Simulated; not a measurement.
# Au8Yb4, r2SCAN +U: a self-consistent calculation at fixed positions

Program: an electronic-structure code (development build), plane waves with its own PAW datasets. The cell is a known structure type with other elements put in, at an estimated volume. It was generated, and needn't be a real material.

## Input

Lengths are in Å, energies in eV and positions fractional. Keys for the starting density, mixing and convergence are left out.

```yaml
crystal:
  lattice:
    - [5.617828, 0.0, 0.0]
    - [-2.808914, 4.865182, 0.0]
    - [0.0, 0.0, 9.157348]
  atoms:
    - { symbol: Au, position: [0.0, 0.0, 0.0] }
    - { symbol: Au, position: [0.0, 0.0, 0.5] }
    - { symbol: Yb, position: [0.3333, 0.6667, 0.063] }
    - { symbol: Yb, position: [0.6666, 0.3333, 0.563] }
    - { symbol: Yb, position: [0.3333, 0.6667, 0.437] }
    - { symbol: Yb, position: [0.6667, 0.3334, 0.937] }
    - { symbol: Au, position: [0.833, 0.666, 0.25] }
    - { symbol: Au, position: [0.167, 0.833, 0.75] }
    - { symbol: Au, position: [0.334, 0.167, 0.25] }
    - { symbol: Au, position: [0.167, 0.334, 0.75] }
    - { symbol: Au, position: [0.833, 0.167, 0.25] }
    - { symbol: Au, position: [0.666, 0.833, 0.75] }
kpoints:
  mp_grid: { grid: [4, 4, 2], shift: [0.0, 0.0, 0.5] }
magnetization:
  spin_polarized: false
scf:
  occupations: { method: fermi_dirac }
hamiltonian:
  pseudopotentials: { kind: paw }
  xc: r2scan
  hubbard: { projectors: atomic, sites: [{ species: Yb, l: f, u_eff: 6.31 }] }
basis:
  ecutwfc: 500
```

## Result

- Free energy: -160537.9384 eV per cell, -13378.1615 eV per atom (its zero depends on the PAW datasets)
- Energy extrapolated to zero smearing: -160537.7664 eV per cell
- Valence electrons: 248
- k-points at the start of the run: 10
- Spin: not polarised

Electrons near each atom are the smooth valence density's integral over a sphere (radii in Å: Au 1.40, Yb 1.40). The spheres may overlap, only waves up to 11 Å⁻¹ are summed, and the values aren't ionic charges.

| Atom | Electrons |
|---|---|
| Au 1 | 17.96 |
| Au 2 | 17.96 |
| Yb 3 | 22.09 |
| Yb 4 | 22.09 |
| Yb 5 | 22.09 |
| Yb 6 | 22.09 |
| Au 7 | 17.94 |
| Au 8 | 17.94 |
| Au 9 | 17.94 |
| Au 10 | 17.94 |
| Au 11 | 17.94 |
| Au 12 | 17.94 |

Eigenvalues of the Hubbard occupation matrices (for one spin):

- Yb 3 4f: 0.99 0.99 0.99 1.00 1.00 1.00 1.00
- Yb 4 4f: 0.99 0.99 0.99 1.00 1.00 1.00 1.00
- Yb 5 4f: 0.99 0.99 0.99 1.00 1.00 1.00 1.00
- Yb 6 4f: 0.99 0.99 0.99 1.00 1.00 1.00 1.00

Long-wave Fourier components of the smooth valence density, as the integral over the cell of the density times exp(-iG·r), in electrons:

| h k l | d, Å | Re | Im |
|---|---|---|---|
| 0 1 0 | 4.865 | 6.17 | 0.01 |
| 1 0 0 | 4.865 | 6.17 | -0.01 |
| 1 -1 0 | 4.865 | 6.16 | -0.01 |
| 0 0 2 | 4.579 | -5.29 | 0.00 |
| 0 1 1 | 4.296 | 0.07 | 0.00 |
| 0 1 -1 | 4.296 | -0.09 | 0.01 |
| 1 0 1 | 4.296 | -0.07 | 0.00 |
| 1 0 -1 | 4.296 | 0.09 | 0.01 |
| 1 -1 1 | 4.296 | 0.08 | 0.01 |
| 1 -1 -1 | 4.296 | -0.08 | -0.01 |
| 0 1 2 | 3.334 | -11.5 | 0.00 |
| 0 1 -2 | 3.334 | -11.5 | 0.01 |
| 1 0 2 | 3.334 | -11.5 | 0.00 |
| 1 0 -2 | 3.334 | -11.5 | -0.01 |

This state isn't known to be the ground state.
